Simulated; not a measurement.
# Cs2Cl4Ag2, a composed functional: a self-consistent calculation at fixed positions

Program: an electronic-structure code (development build), plane waves with its own PAW datasets. The cell is disordered. It was generated, and needn't be a real material.

## Input

Lengths are in Å, energies in eV and positions fractional. Keys for the starting density, mixing and convergence are left out.

```yaml
crystal:
  lattice:
    - [6.170027, 0.355908, 1.509987]
    - [0.104613, 6.495225, -0.083849]
    - [0.95875, 0.87725, 6.259694]
  atoms:
    - { symbol: Cs, position: [0.743031, 0.141163, 0.185727] }
    - { symbol: Cs, position: [0.097724, 0.3874, 0.519039] }
    - { symbol: Cl, position: [0.721812, 0.877757, 0.735711] }
    - { symbol: Cl, position: [0.382465, 0.089853, 0.782375] }
    - { symbol: Ag, position: [0.581139, 0.626788, 0.517164] }
    - { symbol: Ag, position: [0.248827, 0.899442, 0.214663] }
    - { symbol: Cl, position: [0.968507, 0.671226, 0.119887] }
    - { symbol: Cl, position: [0.609914, 0.640404, 0.081768] }
kpoints:
  mp_grid: { grid: [3, 3, 3], shift: [0.0, 0.5, 0.5] }
magnetization:
  spin_polarized: false
scf:
  occupations: { method: gaussian, width: 0.0178 }
  lower_state_search: "off"
hamiltonian:
  pseudopotentials: { kind: paw }
  xc: { exchange: { pbe: 0.22, slater: 0.78 }, correlation: lda }
basis:
  ecutwfc: 420
```

## Result

- Free energy: -30334.7998 eV per cell, -3791.8500 eV per atom (its zero depends on the PAW datasets)
- Energy extrapolated to zero smearing: -30334.7998 eV per cell
- Valence electrons: 84
- k-points at the start of the run: 14
- Spin: not polarised

Electrons near each atom are the smooth valence density's integral over a sphere (radii in Å: Cs 1.40, Cl 1.28, Ag 1.40). The spheres may overlap, only waves up to 11 Å⁻¹ are summed, and the values aren't ionic charges.

| Atom | Electrons |
|---|---|
| Cs 1 | 6.68 |
| Cs 2 | 6.68 |
| Cl 3 | 6.23 |
| Cl 4 | 6.19 |
| Ag 5 | 17.85 |
| Ag 6 | 17.87 |
| Cl 7 | 6.23 |
| Cl 8 | 6.25 |

Long-wave Fourier components of the smooth valence density, as its integral over the cell times exp(-iG·r), in electrons:

| h k l | d, Å | Re | Im |
|---|---|---|---|
| 0 1 0 | 6.443 | 3.76 | 23.9 |
| 1 0 0 | 5.869 | -13.7 | 0.75 |
| 0 0 1 | 5.864 | -6.76 | -15.0 |
| 1 0 1 | 5.271 | -1.34 | -10.8 |
| 0 1 1 | 4.593 | 23.7 | -6.81 |
| 1 1 0 | 4.386 | -0.41 | -23.2 |
| 1 1 1 | 4.337 | -7.64 | -7.63 |
| 1 -1 0 | 4.293 | 5.55 | -4.89 |
| 0 1 -1 | 4.118 | 5.45 | 3.78 |
| 1 -1 1 | 3.864 | -25.7 | -0.50 |
| 1 0 -1 | 3.530 | 18.3 | 1.69 |
| 0 2 0 | 3.221 | 2.52 | -7.21 |
| 1 -1 -1 | 3.167 | -1.53 | -22.8 |
| 2 0 1 | 3.147 | -10.6 | 23.3 |

This state isn't known to be the ground state.
